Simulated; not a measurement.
# Cr2Se2, r2SCAN +U with spin-orbit coupling: a self-consistent calculation at fixed positions

Program: an electronic-structure code (development build), plane waves with its own PAW datasets. The cell is strained, with displaced atoms. It was generated, and needn't be a real material.

## Input

Lengths are in Å, energies in eV and positions fractional. Keys for the starting density, mixing and convergence are left out.

```yaml
crystal:
  lattice:
    - [3.569379, 0.000318, -0.05523]
    - [-1.784414, 3.081741, 0.084581]
    - [-0.090235, 0.107471, 6.057192]
  atoms:
    - { symbol: Cr, position: [0.012281, 0.020768, 0.984831], spin: 3, spin_axis: [-0.01489, 0.01774, 0.99973] }
    - { symbol: Cr, position: [0.939695, 0.993647, 0.545046], spin: -3, spin_axis: [-0.01489, 0.01774, 0.99973] }
    - { symbol: Se, position: [0.387129, 0.762145, 0.184216] }
    - { symbol: Se, position: [0.670086, 0.3668, 0.765309] }
kpoints:
  mp_grid: { grid: [6, 6, 3], shift: [0.5, 0.5, 0.5] }
magnetization:
  noncollinear: true
  spin_orbit: true
scf:
  occupations: { method: fermi_dirac, width: 0.1251 }
hamiltonian:
  pseudopotentials: { kind: paw_fr }
  xc: r2scan
  hubbard:
    projectors: all-electron-ortho-atomic
    sites: [{ species: Cr, l: d, u_eff: 6.39 }]
basis:
  ecutwfc: 500
```

## Result

- Free energy: -17709.0251 eV per cell, -4427.2563 eV per atom (its zero depends on the PAW datasets)
- Energy extrapolated to zero smearing: -17709.0048 eV per cell
- Valence electrons: 60
- k-points at the start of the run: 108
- Spin: spinor wavefunctions
- Total spin moment of the cell: about (0.1, -0.1, -8.0) μB

Electrons near each atom are the smooth valence density's integral over a sphere (radii in Å: Cr 1.40, Se 1.40). The spheres may overlap, only waves up to 11 Å⁻¹ are summed, and the values aren't ionic charges. The spin moments are the program's own, under a smooth weight round each atom that overlaps its neighbours', so an atom can show some of a neighbour's spin and they needn't add up to the total.

| Atom | Electrons | Spin moment (x, y, z), μB |
|---|---|---|
| Cr 1 | 13.83 | 0.05, -0.06, -3.43 |
| Cr 2 | 13.35 | 0.06, -0.07, -3.83 |
| Se 3 | 15.44 | 0.00, 0.00, 0.11 |
| Se 4 | 15.61 | 0.00, 0.00, 0.01 |

Eigenvalues of the Hubbard occupation matrices (spin and orbital together):

- Cr 1 3d: 0.04 0.04 0.05 0.13 0.18 0.68 0.79 0.98 0.98 0.99
- Cr 2 3d: 0.02 0.02 0.03 0.06 0.07 0.91 0.93 0.98 0.98 0.98

Long-wave Fourier components of the smooth valence density, as the integral over the cell of the density times exp(-iG·r), in electrons:

| h k l | d, Å | Re | Im |
|---|---|---|---|
| 0 0 1 | 6.052 | 7.59 | 5.78 |
| 1 0 0 | 3.089 | 4.72 | 5.37 |
| 1 -1 0 | 3.086 | 7.16 | 1.07 |
| 0 1 0 | 3.080 | 12.5 | 1.99 |
| 0 0 2 | 3.026 | -0.92 | -9.38 |
| 1 -1 -1 | 2.800 | -18.3 | -7.02 |
| 0 1 1 | 2.786 | 17.1 | -2.36 |
| 1 0 -1 | 2.760 | 13.3 | -11.2 |
| 1 0 1 | 2.742 | -18.8 | -0.29 |
| 0 1 -1 | 2.706 | -17.0 | 6.06 |
| 1 -1 1 | 2.701 | 12.8 | 6.06 |
| 1 -1 -2 | 2.210 | 12.8 | 4.85 |
| 0 1 2 | 2.199 | 26.5 | -4.41 |
| 1 0 -2 | 2.171 | 25.1 | -3.39 |

This state isn't known to be the ground state.
